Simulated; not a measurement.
# Pd3S8P2Se, revPBE: a self-consistent calculation at fixed positions

Program: an electronic-structure code (development build), plane waves with its own PAW datasets. The cell is a crystal's, with a point defect. It was generated, and needn't be a real material.

## Input

Lengths are in Å, energies in eV and positions fractional. Keys for the starting density, mixing and convergence are left out.

```yaml
crystal:
  lattice:
    - [7.025068, -0.044762, -0.036609]
    - [-3.5513, 6.157041, 0.001229]
    - [-0.038767, -0.02088, 7.566123]
  atoms:
    - { symbol: Pd, position: [0.477663, 0.966606, 0.002504] }
    - { symbol: Pd, position: [0.013386, 0.509773, 0.996061] }
    - { symbol: Pd, position: [0.527359, 0.508662, 0.981919] }
    - { symbol: S, position: [0.153817, 0.80911, 0.194741] }
    - { symbol: S, position: [0.172009, 0.346543, 0.173953] }
    - { symbol: S, position: [0.62533, 0.798399, 0.193487] }
    - { symbol: S, position: [0.812471, 0.154561, 0.82218] }
    - { symbol: S, position: [0.327141, 0.169746, 0.825728] }
    - { symbol: S, position: [0.840145, 0.675336, 0.813236] }
    - { symbol: P, position: [0.300775, 0.650316, 0.299027] }
    - { symbol: P, position: [0.666005, 0.32189, 0.705523] }
    - { symbol: S, position: [0.338878, 0.65604, 0.56015] }
    - { symbol: S, position: [0.650952, 0.302439, 0.408576] }
    - { symbol: Se, position: [0.041315, 0.960461, 0.529511] }
kpoints:
  mp_grid: { grid: [3, 3, 3], shift: [0.0, 0.5, 0.5] }
magnetization:
  spin_polarized: false
scf:
  occupations: { method: gaussian, width: 0.2961 }
  lower_state_search: "off"
hamiltonian:
  pseudopotentials: { kind: paw }
  xc: revpbe
total_charge: 1
basis:
  ecutwfc: 420
```

## Result

- Free energy: -35166.5281 eV per cell, -2511.8949 eV per atom (its zero depends on the PAW datasets)
- Energy extrapolated to zero smearing: -35166.3100 eV per cell
- Valence electrons: 127
- k-points at the start of the run: 14
- Spin: not polarised

Electrons near each atom are the smooth valence density's integral over a sphere (radii in Å: Pd 1.40, S 1.32, P 1.39, Se 1.40). The spheres may overlap, only waves up to 11 Å⁻¹ are summed, and the values aren't ionic charges.

| Atom | Electrons |
|---|---|
| Pd 1 | 17.19 |
| Pd 2 | 17.26 |
| Pd 3 | 17.30 |
| S 4 | 5.45 |
| S 5 | 5.35 |
| S 6 | 5.35 |
| S 7 | 5.29 |
| S 8 | 5.22 |
| S 9 | 5.26 |
| P 10 | 5.55 |
| P 11 | 4.71 |
| S 12 | 5.32 |
| S 13 | 5.03 |
| Se 14 | 14.47 |

Long-wave Fourier components of the smooth valence density, as its integral over the cell times exp(-iG·r), in electrons:

| h k l | d, Å | Re | Im |
|---|---|---|---|
| 0 0 1 | 7.566 | 36.0 | 3.53 |
| 0 1 0 | 6.134 | -7.38 | 9.05 |
| 1 -1 0 | 6.130 | -8.64 | -6.41 |
| 1 0 0 | 6.063 | -6.67 | -5.57 |
| 0 1 -1 | 4.778 | -30.8 | -1.08 |
| 1 -1 -1 | 4.777 | -30.1 | 0.49 |
| 1 0 -1 | 4.758 | -11.9 | 0.87 |
| 0 1 1 | 4.752 | -14.2 | 3.24 |
| 1 -1 1 | 4.748 | -10.3 | 10.7 |
| 1 0 1 | 4.704 | -29.8 | 4.57 |
| 0 0 2 | 3.783 | 37.9 | 0.47 |
| 1 -2 0 | 3.554 | 0.27 | -5.12 |
| 1 1 0 | 3.515 | 3.82 | -3.21 |
| 2 -1 0 | 3.512 | 0.48 | -3.96 |

This state isn't known to be the ground state.
